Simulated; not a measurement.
# Ca2V2N2, a composed functional +U: a self-consistent calculation at fixed positions

Program: an electronic-structure code (development build), plane waves with its own PAW datasets. The cell is a known structure type with other elements put in, at an estimated volume. It was generated, and needn't be a real material.

## Input

Lengths are in Å, energies in eV and positions fractional. Keys for the starting density, mixing and convergence are left out.

```yaml
crystal:
  lattice:
    - [3.61696423, 0.0, 0.0]
    - [0.0, 3.61696423, 0.0]
    - [0.0, 0.0, 7.08019473]
  atoms:
    - { symbol: Ca, position: [0.0, 0.0, 0.25] }
    - { symbol: Ca, position: [0.0, 0.0, 0.75] }
    - { symbol: V, position: [0.5, 0.5, 0.0] }
    - { symbol: V, position: [0.5, 0.5, 0.5] }
    - { symbol: "N", position: [0.0, 0.5, 0.0] }
    - { symbol: "N", position: [0.5, 0.0, 0.5] }
kpoints:
  mp_grid: { grid: [5, 5, 3], shift: [0.5, 0.5, 0.5] }
magnetization:
  spin_polarized: false
scf:
  occupations: { method: fermi_dirac }
  lower_state_search: "off"
hamiltonian:
  pseudopotentials: { kind: paw }
  xc: { exchange: pbe, correlation: pbe }
  hubbard:
    projectors: all-electron-ortho-atomic
    sites: [{ species: V, l: d, u_eff: 4.78 }]
basis:
  ecutwfc: 420
```

## Result

- Free energy: -10219.7058 eV per cell, -1703.2843 eV per atom (its zero depends on the PAW datasets)
- Energy extrapolated to zero smearing: -10219.6681 eV per cell
- Valence electrons: 56
- k-points at the start of the run: 12
- Spin: not polarised

Electrons near each atom are the smooth valence density's integral over a sphere (radii in Å: Ca 1.40, V 1.40, N 1.02). The spheres may overlap, only waves up to 11 Å⁻¹ are summed, and the values aren't ionic charges.

| Atom | Electrons |
|---|---|
| Ca 1 | 8.64 |
| Ca 2 | 8.64 |
| V 3 | 12.92 |
| V 4 | 12.92 |
| N 5 | 5.13 |
| N 6 | 5.13 |

Eigenvalues of the Hubbard occupation matrices (for one spin):

- V 3 3d: 0.01 0.17 0.17 0.57 0.93
- V 4 3d: 0.01 0.17 0.17 0.57 0.93

Long-wave Fourier components of the smooth valence density, as its integral over the cell times exp(-iG·r), in electrons:

| h k l | d, Å | Re | Im |
|---|---|---|---|
| 0 1 0 | 3.617 | -5.74 | 0.00 |
| 1 0 0 | 3.617 | -5.74 | 0.00 |
| 0 0 2 | 3.540 | 13.5 | 0.00 |
| 0 1 1 | 3.221 | -7.30 | 0.00 |
| 0 1 -1 | 3.221 | -7.30 | 0.00 |
| 1 0 1 | 3.221 | 7.30 | 0.00 |
| 1 0 -1 | 3.221 | 7.30 | 0.00 |
| 1 1 0 | 2.558 | 18.4 | 0.00 |
| 1 -1 0 | 2.558 | 18.4 | 0.00 |
| 0 1 2 | 2.530 | -24.0 | 0.00 |
| 0 1 -2 | 2.530 | -24.0 | 0.00 |
| 1 0 2 | 2.530 | -24.0 | 0.00 |
| 1 0 -2 | 2.530 | -24.0 | 0.00 |
| 1 1 2 | 2.073 | -0.40 | 0.00 |

A later search on this cell and these settings reached a state 130 meV per atom lower, so the state above isn't the ground state.
